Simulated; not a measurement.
# S5Cu9, r2SCAN: a self-consistent calculation at fixed positions

Program: an electronic-structure code (development build), plane waves with its own PAW datasets. The cell matches entry 1536218 of the Crystallography Open Database, at 0.998 times its volume per atom.

## Input

Lengths are in Å, energies in eV and positions fractional. Keys for the starting density, mixing and convergence are left out.

```yaml
crystal:
  lattice:
    - [1.96360502, 1.13368461, 16.03527826]
    - [-1.96360502, 1.13368461, 16.03527826]
    - [0.0, -2.26737921, 16.03527826]
  atoms:
    - { symbol: S, position: [0.0, 0.0, 0.0] }
    - { symbol: Cu, position: [0.06, 0.06, 0.06] }
    - { symbol: Cu, position: [0.94, 0.94, 0.94] }
    - { symbol: S, position: [0.2, 0.2, 0.2] }
    - { symbol: S, position: [0.8, 0.8, 0.8] }
    - { symbol: Cu, position: [0.35, 0.35, 0.35] }
    - { symbol: Cu, position: [0.65, 0.65, 0.65] }
    - { symbol: Cu, position: [0.133, 0.133, 0.133] }
    - { symbol: Cu, position: [0.867, 0.867, 0.867] }
    - { symbol: Cu, position: [0.5, 0.5, 0.5] }
    - { symbol: Cu, position: [0.25, 0.25, 0.25] }
    - { symbol: Cu, position: [0.75, 0.75, 0.75] }
    - { symbol: S, position: [0.4, 0.4, 0.4] }
    - { symbol: S, position: [0.6, 0.6, 0.6] }
kpoints:
  mp_grid: { grid: [5, 5, 5], shift: [0.5, 0.5, 0.5] }
magnetization:
  spin_polarized: false
scf:
  occupations: { method: cold, width: 0.0681 }
  lower_state_search: "off"
hamiltonian:
  pseudopotentials: { kind: paw }
  xc: r2scan
basis:
  ecutwfc: 500
```

## Result

- Free energy: -64212.1870 eV per cell, -4586.5848 eV per atom (its zero depends on the PAW datasets)
- Energy extrapolated to zero smearing: -64212.1872 eV per cell
- Valence electrons: 201
- k-points at the start of the run: 19
- Spin: not polarised

Electrons near each atom are the smooth valence density's integral over a sphere (radii in Å: S 1.32, Cu 1.40). The spheres may overlap, only waves up to 11 Å⁻¹ are summed, and the values aren't ionic charges.

| Atom | Electrons |
|---|---|
| S 1 | 5.50 |
| Cu 2 | 18.78 |
| Cu 3 | 18.78 |
| S 4 | 5.47 |
| S 5 | 5.47 |
| Cu 6 | 18.54 |
| Cu 7 | 18.54 |
| Cu 8 | 18.66 |
| Cu 9 | 18.66 |
| Cu 10 | 18.14 |
| Cu 11 | 18.64 |
| Cu 12 | 18.64 |
| S 13 | 5.62 |
| S 14 | 5.62 |

Long-wave Fourier components of the smooth valence density, as its integral over the cell times exp(-iG·r), in electrons:

| h k l | d, Å | Re | Im |
|---|---|---|---|
| 1 1 1 | 16.035 | 2.68 | 0.00 |
| 2 2 2 | 8.018 | -1.11 | 0.00 |
| 3 3 3 | 5.345 | -19.0 | 0.00 |
| 4 4 4 | 4.009 | 25.8 | 0.00 |
| 0 1 0 | 3.393 | 15.7 | 0.00 |
| 1 0 0 | 3.393 | 15.7 | 0.00 |
| 0 0 1 | 3.393 | 15.7 | 0.00 |
| 0 1 1 | 3.368 | -5.52 | 0.00 |
| 1 0 1 | 3.368 | -5.52 | 0.00 |
| 1 1 0 | 3.368 | -5.52 | 0.00 |
| 1 2 1 | 3.273 | -6.81 | 0.00 |
| 2 1 1 | 3.273 | -6.81 | 0.00 |
| 1 1 2 | 3.273 | -6.81 | 0.00 |
| 5 5 5 | 3.207 | 53.6 | 0.00 |

This state isn't known to be the ground state.
